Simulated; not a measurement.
# Rb4Mo2Na2F11, r2SCAN: a self-consistent calculation at fixed positions

Program: an electronic-structure code (development build), plane waves with its own PAW datasets. The cell is a crystal's, with a point defect. It was generated, and needn't be a real material.

## Input

Lengths are in Å, energies in eV and positions fractional. Keys for the starting density, mixing and convergence are left out.

```yaml
crystal:
  lattice:
    - [-4.415937, 8.632407, 4.626099]
    - [4.299551, 0.126677, 4.256359]
    - [4.456477, 4.351598, -0.03025]
  atoms:
    - { symbol: Rb, position: [0.124166, 0.368105, 0.266006] }
    - { symbol: Rb, position: [0.618348, 0.887132, 0.251514] }
    - { symbol: Rb, position: [0.372575, 0.132289, 0.745514] }
    - { symbol: Rb, position: [0.888899, 0.64529, 0.715564] }
    - { symbol: Mo, position: [0.984236, 0.003058, 0.997537] }
    - { symbol: Mo, position: [0.504723, 0.481107, 0.997082] }
    - { symbol: Na, position: [0.254582, 0.736588, 0.503727] }
    - { symbol: Na, position: [0.751894, 0.272538, 0.473566] }
    - { symbol: F, position: [0.379344, 0.625097, 0.237258] }
    - { symbol: F, position: [0.875774, 0.11632, 0.242877] }
    - { symbol: F, position: [0.123029, 0.88173, 0.217037] }
    - { symbol: F, position: [0.110915, 0.882244, 0.760483] }
    - { symbol: F, position: [0.625728, 0.389313, 0.758184] }
    - { symbol: F, position: [0.379149, 0.600795, 0.774426] }
    - { symbol: F, position: [0.893033, 0.136032, 0.759574] }
    - { symbol: F, position: [0.120926, 0.35559, 0.765864] }
    - { symbol: F, position: [0.623374, 0.887368, 0.754288] }
    - { symbol: F, position: [0.391462, 0.151909, 0.233176] }
    - { symbol: F, position: [0.881186, 0.654665, 0.229499] }
kpoints:
  mp_grid: { grid: [2, 4, 4], shift: [0.5, 0.5, 0.5] }
magnetization:
  spin_polarized: false
scf:
  occupations: { method: fermi_dirac }
  lower_state_search: "off"
hamiltonian:
  pseudopotentials: { kind: paw }
  xc: r2scan
total_charge: -1
basis:
  ecutwfc: 500
```

## Result

- Free energy: -34939.4932 eV per cell, -1838.9207 eV per atom (its zero depends on the PAW datasets)
- Energy extrapolated to zero smearing: -34939.1308 eV per cell
- Valence electrons: 160
- k-points at the start of the run: 16
- Spin: not polarised

Electrons near each atom are the smooth valence density's integral over a sphere (radii in Å: Rb 1.40, Mo 1.40, Na 1.40, F 0.96). The spheres may overlap, only waves up to 11 Å⁻¹ are summed, and the values aren't ionic charges.

| Atom | Electrons |
|---|---|
| Rb 1 | 7.46 |
| Rb 2 | 7.48 |
| Rb 3 | 7.47 |
| Rb 4 | 7.48 |
| Mo 5 | 13.21 |
| Mo 6 | 12.78 |
| Na 7 | 8.42 |
| Na 8 | 8.40 |
| F 9 | 6.73 |
| F 10 | 6.76 |
| F 11 | 6.74 |
| F 12 | 6.74 |
| F 13 | 6.76 |
| F 14 | 6.76 |
| F 15 | 6.84 |
| F 16 | 6.74 |
| F 17 | 6.71 |
| F 18 | 6.78 |
| F 19 | 6.78 |

Long-wave Fourier components of the smooth valence density, as its integral over the cell times exp(-iG·r), in electrons:

| h k l | d, Å | Re | Im |
|---|---|---|---|
| 1 0 0 | 10.266 | 5.48 | -3.43 |
| 0 1 1 | 5.274 | 7.06 | -6.09 |
| 1 0 1 | 5.207 | -2.55 | -3.31 |
| 2 0 0 | 5.133 | 13.6 | 8.06 |
| 0 1 0 | 5.124 | 4.04 | 1.39 |
| 0 0 1 | 5.087 | 10.9 | 5.64 |
| 1 1 1 | 5.046 | 13.1 | 7.74 |
| 1 -1 0 | 4.851 | 11.3 | 5.93 |
| 1 -1 -1 | 4.402 | 30.8 | -3.04 |
| 1 1 0 | 4.358 | 31.1 | 4.24 |
| 2 0 1 | 4.299 | 43.4 | 3.22 |
| 1 0 -1 | 4.104 | 1.82 | 2.05 |
| 2 1 1 | 4.030 | -2.86 | -3.27 |
| 2 -1 0 | 3.896 | 0.01 | -2.75 |

This state isn't known to be the ground state.
